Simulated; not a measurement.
# Cs3CeF6, PBE: a self-consistent calculation at fixed positions

Program: an electronic-structure code (development build), plane waves with its own PAW datasets. The cell matches entry 1527530 of the Crystallography Open Database, at 1.029 times its volume per atom.

## Input

Lengths are in Å, energies in eV and positions fractional. Keys for the starting density, mixing and convergence are left out.

```yaml
crystal:
  lattice:
    - [0.0, 5.012294, 5.012294]
    - [5.012294, 0.0, 5.012294]
    - [5.012294, 5.012294, 0.0]
  atoms:
    - { symbol: Cs, position: [0.5, 0.5, 0.5] }
    - { symbol: Cs, position: [0.25, 0.25, 0.25] }
    - { symbol: Cs, position: [0.75, 0.75, 0.75] }
    - { symbol: Ce, position: [0.0, 0.0, 0.0] }
    - { symbol: F, position: [0.8, 0.2, 0.2] }
    - { symbol: F, position: [0.2, 0.8, 0.2] }
    - { symbol: F, position: [0.2, 0.8, 0.8] }
    - { symbol: F, position: [0.8, 0.2, 0.8] }
    - { symbol: F, position: [0.2, 0.2, 0.8] }
    - { symbol: F, position: [0.8, 0.8, 0.2] }
kpoints:
  mp_grid: { grid: [3, 3, 3], shift: [0.0, 0.0, 0.0] }
magnetization:
  spin_polarized: false
scf:
  occupations: { method: fermi_dirac }
  lower_state_search: "off"
hamiltonian:
  pseudopotentials: { kind: paw }
  xc: pbe
basis:
  ecutwfc: 420
```

## Result

- Free energy: -28449.4373 eV per cell, -2844.9437 eV per atom (its zero depends on the PAW datasets)
- Energy extrapolated to zero smearing: -28449.3396 eV per cell
- Valence electrons: 81
- k-points at the start of the run: 4
- Spin: not polarised

Electrons near each atom are the smooth valence density's integral over a sphere (radii in Å: Cs 1.40, Ce 1.40, F 0.96). The spheres may overlap, only waves up to 11 Å⁻¹ are summed, and the values aren't ionic charges.

| Atom | Electrons |
|---|---|
| Cs 1 | 6.70 |
| Cs 2 | 6.67 |
| Cs 3 | 6.67 |
| Ce 4 | 10.46 |
| F 5 | 6.77 |
| F 6 | 6.77 |
| F 7 | 6.77 |
| F 8 | 6.77 |
| F 9 | 6.77 |
| F 10 | 6.77 |

Long-wave Fourier components of the smooth valence density, as its integral over the cell times exp(-iG·r), in electrons:

| h k l | d, Å | Re | Im |
|---|---|---|---|
| 0 0 1 | 5.788 | 14.9 | 0.00 |
| 0 1 0 | 5.788 | 14.9 | 0.00 |
| 1 0 0 | 5.788 | 14.9 | 0.00 |
| 1 1 1 | 5.788 | 14.9 | 0.00 |
| 0 1 1 | 5.012 | 18.1 | 0.00 |
| 1 0 1 | 5.012 | 18.1 | 0.00 |
| 1 1 0 | 5.012 | 18.1 | 0.00 |
| 0 1 -1 | 3.544 | 10.5 | 0.00 |
| 1 0 -1 | 3.544 | 10.5 | 0.00 |
| 1 1 2 | 3.544 | 10.5 | 0.00 |
| 1 2 1 | 3.544 | 10.5 | 0.00 |
| 1 -1 0 | 3.544 | 10.5 | 0.00 |
| 2 1 1 | 3.544 | 10.5 | 0.00 |
| 0 1 2 | 3.022 | -0.43 | 0.00 |

This state isn't known to be the ground state.
